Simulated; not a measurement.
# CAg, r2SCAN: a self-consistent calculation at fixed positions

Program: an electronic-structure code (development build), plane waves with its own PAW datasets. The cell is a known structure type with other elements put in, then strained and with its atoms displaced. It was generated, and needn't be a real material.

## Input

Lengths are in Å, energies in eV and positions fractional. Keys for the starting density, mixing and convergence are left out.

```yaml
crystal:
  lattice:
    - [2.825726, -0.023359, -0.011918]
    - [-0.023359, 2.931731, 0.033326]
    - [-0.011918, 0.033326, 2.888492]
  atoms:
    - { symbol: C, position: [0.442755, 0.47715, 0.588986] }
    - { symbol: Ag, position: [0.042061, 0.069105, 0.044118] }
kpoints:
  mp_grid: { grid: [6, 6, 6], shift: [0.0, 0.0, 0.5] }
magnetization:
  spin_polarized: false
scf:
  occupations: { method: fermi_dirac }
  lower_state_search: "off"
hamiltonian:
  pseudopotentials: { kind: paw }
  xc: r2scan
basis:
  ecutwfc: 500
```

## Result

- Free energy: -7850.7491 eV per cell, -3925.3746 eV per atom (its zero depends on the PAW datasets)
- Energy extrapolated to zero smearing: -7850.7349 eV per cell
- Valence electrons: 23
- k-points at the start of the run: 108
- Spin: not polarised

Electrons near each atom are the smooth valence density's integral over a sphere (radii in Å: C 1.06, Ag 1.40). The spheres may overlap, only waves up to 11 Å⁻¹ are summed, and the values aren't ionic charges.

| Atom | Electrons |
|---|---|
| C 1 | 3.39 |
| Ag 2 | 18.30 |

Long-wave Fourier components of the smooth valence density, as its integral over the cell times exp(-iG·r), in electrons:

| h k l | d, Å | Re | Im |
|---|---|---|---|
| 0 1 0 | 2.931 | 9.03 | -5.52 |
| 0 0 1 | 2.888 | 9.94 | -2.21 |
| 1 0 0 | 2.825 | 9.62 | -3.88 |
| 0 1 1 | 2.081 | 7.76 | -6.25 |
| 1 -1 0 | 2.051 | 9.66 | 1.72 |
| 0 1 -1 | 2.034 | 9.32 | -0.67 |
| 1 0 -1 | 2.028 | 9.23 | 0.96 |
| 1 1 0 | 2.018 | 7.45 | -4.98 |
| 1 0 1 | 2.011 | 8.29 | -4.57 |
| 1 -1 -1 | 1.690 | 5.30 | 2.31 |
| 1 1 1 | 1.662 | 2.90 | -5.10 |
| 1 -1 1 | 1.655 | 5.57 | -0.46 |
| 1 1 -1 | 1.647 | 5.32 | -2.95 |
| 0 2 0 | 1.465 | 3.42 | -3.55 |

This state isn't known to be the ground state.
